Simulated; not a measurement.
# CuFeSe2, HSE06: a self-consistent calculation at fixed positions

Program: an electronic-structure code (development build), plane waves with its own PAW datasets. The cell is a known structure type with other elements put in, at an estimated volume. It was generated, and needn't be a real material.

## Input

Lengths are in Å, energies in eV and positions fractional. Keys for the starting density, mixing and convergence are left out.

```yaml
crystal:
  lattice:
    - [1.82723432, 3.16485972, 0.0]
    - [-1.82723432, 3.16485972, 0.0]
    - [0.0, -2.10990648, 6.52994341]
  atoms:
    - { symbol: Cu, position: [0.1475, 0.1475, 0.4425], spin: 0.7 }
    - { symbol: Fe, position: [0.0, 0.0, 0.0], spin: 2.8 }
    - { symbol: Se, position: [0.2661, 0.2661, 0.7983] }
    - { symbol: Se, position: [0.7417, 0.7417, 0.2251] }
  symmetry: { detect: false, time_reversal: true }
kpoints:
  mp_grid: { grid: [4, 4, 2], shift: [0, 0, 0] }
magnetization:
  spin_polarized: true
scf:
  occupations: { method: fermi_dirac }
hamiltonian:
  pseudopotentials: { kind: paw }
  xc: hse06
basis:
  ecutwfc: 420
```

## Result

The hybrid ran on the mesh above. Its free energy and density were then corrected to a 6×6×3 mesh, by adding the change that a PBE run showed between the two meshes.

- Free energy: -22045.4973 eV per cell, -5511.3743 eV per atom (its zero depends on the PAW datasets)
- Valence electrons: 67
- k-points at the start of the run: 20
- Spin: collinear
- Total spin moment of the cell: about 3.1 μB

Electrons near each atom are the smooth valence density's integral over a sphere (radii in Å: Cu 1.40, Fe 1.40, Se 1.40). The spheres may overlap, only waves up to 11 Å⁻¹ are summed, and the values aren't ionic charges. The spin moments are the program's own, from other spheres that don't overlap.

| Atom | Electrons | Spin moment, μB |
|---|---|---|
| Cu 1 | 18.52 | -0.05 |
| Fe 2 | 15.40 | 3.27 |
| Se 3 | 15.17 | -0.11 |
| Se 4 | 15.17 | -0.09 |

Long-wave Fourier components of the smooth valence density, as the integral over the cell of the density times exp(-iG·r), in electrons:

| h k l | d, Å | Re | Im |
|---|---|---|---|
| 0 0 1 | 6.530 | 4.61 | -6.75 |
| 0 0 2 | 3.265 | 2.93 | 13.0 |
| 0 1 0 | 3.124 | 18.8 | -11.8 |
| 1 0 0 | 3.124 | 18.8 | -11.8 |
| 1 1 -1 | 3.124 | 18.8 | 11.8 |
| 0 1 -1 | 3.012 | -14.2 | 13.0 |
| 1 0 -1 | 3.012 | -14.3 | 13.0 |
| 1 1 0 | 3.012 | -14.3 | -13.0 |
| 0 1 1 | 2.658 | 17.8 | 5.52 |
| 1 0 1 | 2.658 | 17.8 | 5.52 |
| 1 1 -2 | 2.658 | 17.9 | -5.52 |
| 0 1 -2 | 2.462 | 2.06 | -14.0 |
| 1 0 -2 | 2.462 | 1.91 | -14.0 |
| 1 1 1 | 2.462 | 1.90 | 14.0 |

This state isn't known to be the ground state. The atoms' spin moments are those before the correction to the finer mesh.
